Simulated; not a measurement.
# Te4Au2Cl2, a composed functional: a self-consistent calculation at fixed positions

Program: an electronic-structure code (development build), plane waves with its own PAW datasets. The cell is strained, with displaced atoms. It was generated, and needn't be a real material.

## Input

Lengths are in Å, energies in eV and positions fractional. Keys for the starting density, mixing and convergence are left out.

```yaml
crystal:
  lattice:
    - [3.843128, 0.051366, -0.003175]
    - [1.845748, -5.785551, 0.032899]
    - [0.006929, 0.05099, -8.563367]
  atoms:
    - { symbol: Te, position: [0.597221, 0.783961, 0.943651] }
    - { symbol: Te, position: [0.398551, 0.220066, 0.455512] }
    - { symbol: Te, position: [0.381372, 0.218828, 0.052272] }
    - { symbol: Te, position: [0.591366, 0.742011, 0.547083] }
    - { symbol: Au, position: [0.106007, 0.822844, 0.740974] }
    - { symbol: Au, position: [0.891825, 0.178481, 0.259542] }
    - { symbol: Cl, position: [0.864544, 0.304766, 0.760671] }
    - { symbol: Cl, position: [0.132955, 0.677822, 0.257812] }
kpoints:
  mp_grid: { grid: [3, 2, 1], shift: [0, 0, 0] }
magnetization:
  spin_polarized: false
scf:
  occupations: { method: fermi_dirac }
hamiltonian:
  pseudopotentials: { kind: paw }
  xc:
    exchange: hjs_pbesol
    correlation: pbesol
    exx: { coeff: 0.238, omega: 0.165 }
basis:
  ecutwfc: 420
```

## Result

The hybrid ran on the mesh above. Its free energy and density were then corrected to a 5×3×2 mesh, by adding the change that a PBEsol run showed between the two meshes.

- Free energy: -55927.4072 eV per cell, -6990.9259 eV per atom (its zero depends on the PAW datasets)
- Valence electrons: 116
- k-points at the start of the run: 4
- Spin: not polarised

Electrons near each atom are the smooth valence density's integral over a sphere (radii in Å: Te 1.40, Au 1.40, Cl 1.28). The spheres may overlap, only waves up to 11 Å⁻¹ are summed, and the values aren't ionic charges.

| Atom | Electrons |
|---|---|
| Te 1 | 14.16 |
| Te 2 | 14.13 |
| Te 3 | 14.13 |
| Te 4 | 14.12 |
| Au 5 | 18.15 |
| Au 6 | 18.10 |
| Cl 7 | 6.20 |
| Cl 8 | 6.18 |

Long-wave Fourier components of the smooth valence density, as its integral over the cell times exp(-iG·r), in electrons:

| h k l | d, Å | Re | Im |
|---|---|---|---|
| 0 0 1 | 8.563 | -2.44 | 0.57 |
| 0 1 0 | 5.809 | 17.1 | -0.13 |
| 0 1 -1 | 4.834 | 35.5 | -0.77 |
| 0 1 1 | 4.781 | -30.7 | -0.84 |
| 0 0 2 | 4.282 | -1.09 | 1.41 |
| 1 0 0 | 3.677 | -7.59 | -1.53 |
| 1 1 0 | 3.619 | -1.81 | -2.67 |
| 0 1 -2 | 3.466 | -4.88 | -1.39 |
| 0 1 2 | 3.427 | -2.32 | 0.97 |
| 1 0 1 | 3.385 | 2.40 | -0.86 |
| 1 0 -1 | 3.372 | -2.44 | 0.47 |
| 1 1 -1 | 3.337 | -9.00 | -0.49 |
| 1 1 1 | 3.331 | 1.00 | 1.61 |
| 0 2 0 | 2.905 | -52.9 | -4.33 |

This state isn't known to be the ground state.
